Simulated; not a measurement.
# Rh3BLu, PBE: a self-consistent calculation at fixed positions

Program: an electronic-structure code (development build), plane waves with its own PAW datasets. The cell is disordered. It was generated, and needn't be a real material.

## Input

Lengths are in Å, energies in eV and positions fractional. Keys for the starting density, mixing and convergence are left out.

```yaml
crystal:
  lattice:
    - [5.048582, -0.292253, 0.222474]
    - [0.758609, 4.401177, 0.356241]
    - [0.290949, -0.461466, 3.595821]
  atoms:
    - { symbol: Rh, position: [0.562866, 0.129391, 0.191403] }
    - { symbol: Rh, position: [0.288231, 0.485407, 0.820821] }
    - { symbol: Rh, position: [0.805923, 0.592208, 0.142463] }
    - { symbol: B, position: [0.483284, 0.886345, 0.696506] }
    - { symbol: Lu, position: [0.042554, 0.035705, 0.496708] }
kpoints:
  mp_grid: { grid: [4, 4, 5], shift: [0.5, 0.5, 0.5] }
magnetization:
  spin_polarized: false
scf:
  occupations: { method: fermi_dirac }
  lower_state_search: "off"
hamiltonian:
  pseudopotentials: { kind: paw }
  xc: pbe
basis:
  ecutwfc: 420
```

## Result

- Free energy: -34097.5037 eV per cell, -6819.5007 eV per atom (its zero depends on the PAW datasets)
- Energy extrapolated to zero smearing: -34097.4161 eV per cell
- Valence electrons: 79
- k-points at the start of the run: 40
- Spin: not polarised

Electrons near each atom are the smooth valence density's integral over a sphere (radii in Å: Rh 1.40, B 1.15, Lu 1.40). The spheres may overlap, only waves up to 11 Å⁻¹ are summed, and the values aren't ionic charges.

| Atom | Electrons |
|---|---|
| Rh 1 | 16.56 |
| Rh 2 | 16.28 |
| Rh 3 | 16.23 |
| B 4 | 2.74 |
| Lu 5 | 22.99 |

Long-wave Fourier components of the smooth valence density, as its integral over the cell times exp(-iG·r), in electrons:

| h k l | d, Å | Re | Im |
|---|---|---|---|
| 1 0 0 | 4.982 | 6.71 | -0.86 |
| 0 1 0 | 4.445 | 5.98 | -6.84 |
| 0 0 1 | 3.602 | -2.25 | -8.68 |
| 1 1 0 | 3.536 | 3.11 | 5.97 |
| 1 -1 0 | 3.134 | 12.3 | -4.73 |
| 1 0 1 | 3.127 | 2.91 | 10.6 |
| 0 1 -1 | 2.867 | -21.3 | 12.5 |
| 1 0 -1 | 2.748 | -37.0 | 5.07 |
| 0 1 1 | 2.734 | -25.4 | -4.47 |
| 1 1 1 | 2.599 | -22.8 | 20.5 |
| 1 -1 1 | 2.517 | -33.9 | 5.05 |
| 2 0 0 | 2.491 | 5.42 | -3.87 |
| 1 1 -1 | 2.454 | -14.2 | 1.97 |
| 2 1 0 | 2.295 | 20.2 | -28.0 |

This state isn't known to be the ground state.
